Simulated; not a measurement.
# Br2Ti, revPBE: a self-consistent calculation at fixed positions

Program: an electronic-structure code (development build), plane waves with its own PAW datasets. The cell matches entry 1535971 of the Crystallography Open Database, at 1.012 times its volume per atom.

## Input

Lengths are in Å, energies in eV and positions fractional. Keys for the starting density, mixing and convergence are left out.

```yaml
crystal:
  lattice:
    - [3.64394478, 0.0, 0.0]
    - [-1.82197239, 3.15575258, 0.0]
    - [0.0, 0.0, 6.51873506]
  atoms:
    - { symbol: Br, position: [0.3333, 0.6667, 0.25] }
    - { symbol: Br, position: [0.6667, 0.3333, 0.75] }
    - { symbol: Ti, position: [0.0, 0.0, 0.0] }
kpoints:
  mp_grid: { grid: [6, 6, 3], shift: [0.0, 0.0, 0.0] }
magnetization:
  spin_polarized: false
scf:
  occupations: { method: fermi_dirac }
  lower_state_search: "off"
hamiltonian:
  pseudopotentials: { kind: paw }
  xc: revpbe
basis:
  ecutwfc: 420
```

## Result

- Free energy: -8081.1093 eV per cell, -2693.7031 eV per atom (its zero depends on the PAW datasets)
- Energy extrapolated to zero smearing: -8081.0601 eV per cell
- Valence electrons: 26
- k-points at the start of the run: 34
- Spin: not polarised

Electrons near each atom are the smooth valence density's integral over a sphere (radii in Å: Br 1.40, Ti 1.40). The spheres may overlap, only waves up to 11 Å⁻¹ are summed, and the values aren't ionic charges.

| Atom | Electrons |
|---|---|
| Br 1 | 6.16 |
| Br 2 | 6.16 |
| Ti 3 | 10.76 |

Long-wave Fourier components of the smooth valence density, as its integral over the cell times exp(-iG·r), in electrons:

| h k l | d, Å | Re | Im |
|---|---|---|---|
| 0 0 1 | 6.519 | 10.5 | 0.00 |
| 0 0 2 | 3.259 | 1.15 | 0.00 |
| 0 1 0 | 3.156 | 4.47 | 0.00 |
| 1 0 0 | 3.156 | 4.47 | 0.00 |
| 1 -1 0 | 3.156 | 4.47 | 0.00 |
| 0 1 1 | 2.840 | 11.4 | 0.00 |
| 0 1 -1 | 2.840 | 2.53 | 0.00 |
| 1 0 1 | 2.840 | 2.53 | 0.00 |
| 1 0 -1 | 2.840 | 11.4 | 0.00 |
| 1 -1 1 | 2.840 | 11.4 | 0.00 |
| 1 -1 -1 | 2.840 | 2.54 | 0.00 |
| 0 1 2 | 2.267 | 7.00 | 0.00 |
| 0 1 -2 | 2.267 | 6.96 | 0.00 |
| 1 0 2 | 2.267 | 6.96 | 0.00 |

This state isn't known to be the ground state.
